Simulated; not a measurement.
# Pb2Sb2O4Cl2, PBE: a self-consistent calculation at fixed positions

Program: an electronic-structure code (development build), plane waves with its own PAW datasets. The cell matches entry 9010005 of the Crystallography Open Database, at 1.024 times its volume per atom.

## Input

Lengths are in Å, energies in eV and positions fractional. Keys for the starting density, mixing and convergence are left out.

```yaml
crystal:
  lattice:
    - [5.647913, 0.0, 0.0]
    - [2.823956, -6.171577, 0.0]
    - [0.0, 0.0, -5.49167]
  atoms:
    - { symbol: Pb, position: [0.3812, 0.2376, 0.75] }
    - { symbol: Pb, position: [0.6188, 0.7624, 0.25] }
    - { symbol: Sb, position: [0.0795, 0.841, 0.75] }
    - { symbol: Sb, position: [0.9205, 0.159, 0.25] }
    - { symbol: O, position: [0.2183, 0.0, 0.0] }
    - { symbol: O, position: [0.7817, 0.0, 0.5] }
    - { symbol: O, position: [0.7817, 0.0, 0.0] }
    - { symbol: O, position: [0.2183, 0.0, 0.5] }
    - { symbol: Cl, position: [0.7458, 0.5084, 0.75] }
    - { symbol: Cl, position: [0.2542, 0.4916, 0.25] }
kpoints:
  mp_grid: { grid: [4, 3, 4], shift: [0.5, 0.0, 0.5] }
magnetization:
  spin_polarized: false
scf:
  occupations: { method: methfessel_paxton, width: 0.0237 }
  lower_state_search: "off"
hamiltonian:
  pseudopotentials: { kind: paw }
  xc: pbe
basis:
  ecutwfc: 420
```

## Result

- Free energy: -41213.3734 eV per cell, -4121.3373 eV per atom (its zero depends on the PAW datasets)
- Energy extrapolated to zero smearing: -41213.3734 eV per cell
- Valence electrons: 96
- k-points at the start of the run: 12
- Spin: not polarised

Electrons near each atom are the smooth valence density's integral over a sphere (radii in Å: Pb 1.40, Sb 1.40, O 0.95, Cl 1.28). The spheres may overlap, only waves up to 11 Å⁻¹ are summed, and the values aren't ionic charges.

| Atom | Electrons |
|---|---|
| Pb 1 | 11.77 |
| Pb 2 | 11.77 |
| Sb 3 | 13.24 |
| Sb 4 | 13.24 |
| O 5 | 5.70 |
| O 6 | 5.70 |
| O 7 | 5.70 |
| O 8 | 5.70 |
| Cl 9 | 6.19 |
| Cl 10 | 6.19 |

Long-wave Fourier components of the smooth valence density, as its integral over the cell times exp(-iG·r), in electrons:

| h k l | d, Å | Re | Im |
|---|---|---|---|
| 0 1 0 | 6.172 | 26.1 | 0.00 |
| 1 0 0 | 5.136 | 9.18 | 0.00 |
| 1 1 0 | 5.136 | 9.18 | 0.00 |
| 0 1 1 | 4.103 | 0.37 | 0.00 |
| 0 1 -1 | 4.103 | -0.37 | 0.00 |
| 1 0 1 | 3.751 | 13.1 | 0.00 |
| 1 0 -1 | 3.751 | -13.1 | 0.00 |
| 1 1 1 | 3.751 | -13.1 | 0.00 |
| 1 1 -1 | 3.751 | 13.1 | 0.00 |
| 1 -1 0 | 3.325 | 15.7 | 0.00 |
| 1 2 0 | 3.325 | 15.7 | 0.00 |
| 0 2 0 | 3.086 | 2.90 | 0.00 |
| 1 -1 1 | 2.845 | 34.3 | 0.00 |
| 1 -1 -1 | 2.845 | -34.3 | 0.00 |

This state isn't known to be the ground state.
